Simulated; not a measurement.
# TbAs, a composed functional: a self-consistent calculation at fixed positions

Program: an electronic-structure code (development build), plane waves with its own PAW datasets. The cell matches entry 1008992 of the Crystallography Open Database, at 0.997 times its volume per atom.

## Input

Lengths are in Å, energies in eV and positions fractional. Keys for the starting density, mixing and convergence are left out.

```yaml
crystal:
  lattice:
    - [0.0, 2.90857668, 2.90857668]
    - [2.90857668, 0.0, 2.90857668]
    - [2.90857668, 2.90857668, 0.0]
  atoms:
    - { symbol: Tb, position: [0.5, 0.5, 0.5] }
    - { symbol: As, position: [0.0, 0.0, 0.0] }
kpoints:
  mp_grid: { grid: [5, 5, 5], shift: [0.0, 0.0, 0.0] }
magnetization:
  spin_polarized: false
scf:
  occupations: { method: cold, width: 0.2417 }
  lower_state_search: "off"
hamiltonian:
  pseudopotentials: { kind: paw }
  xc: { exchange: rpbe, correlation: pbe }
basis:
  ecutwfc: 420
```

## Result

- Free energy: -14813.9927 eV per cell, -7406.9963 eV per atom (its zero depends on the PAW datasets)
- Energy extrapolated to zero smearing: -14813.8749 eV per cell
- Valence electrons: 34
- k-points at the start of the run: 10
- Spin: not polarised

Electrons near each atom are the smooth valence density's integral over a sphere (radii in Å: Tb 1.40, As 1.40). The spheres may overlap, only waves up to 11 Å⁻¹ are summed, and the values aren't ionic charges.

| Atom | Electrons |
|---|---|
| Tb 1 | 16.83 |
| As 2 | 14.17 |

Long-wave Fourier components of the smooth valence density, as its integral over the cell times exp(-iG·r), in electrons:

| h k l | d, Å | Re | Im |
|---|---|---|---|
| 0 0 1 | 3.358 | -1.73 | 0.00 |
| 0 1 0 | 3.358 | -1.73 | 0.00 |
| 1 0 0 | 3.358 | -1.73 | 0.00 |
| 1 1 1 | 3.358 | -1.73 | 0.00 |
| 0 1 1 | 2.909 | 21.2 | 0.00 |
| 1 0 1 | 2.909 | 21.2 | 0.00 |
| 1 1 0 | 2.909 | 21.2 | 0.00 |
| 0 1 -1 | 2.057 | 15.3 | 0.00 |
| 1 0 -1 | 2.057 | 15.3 | 0.00 |
| 1 1 2 | 2.057 | 15.3 | 0.00 |
| 1 -1 0 | 2.057 | 15.3 | 0.00 |
| 1 2 1 | 2.057 | 15.3 | 0.00 |
| 2 1 1 | 2.057 | 15.3 | 0.00 |
| 1 1 -1 | 1.754 | -0.22 | 0.00 |

This state isn't known to be the ground state.
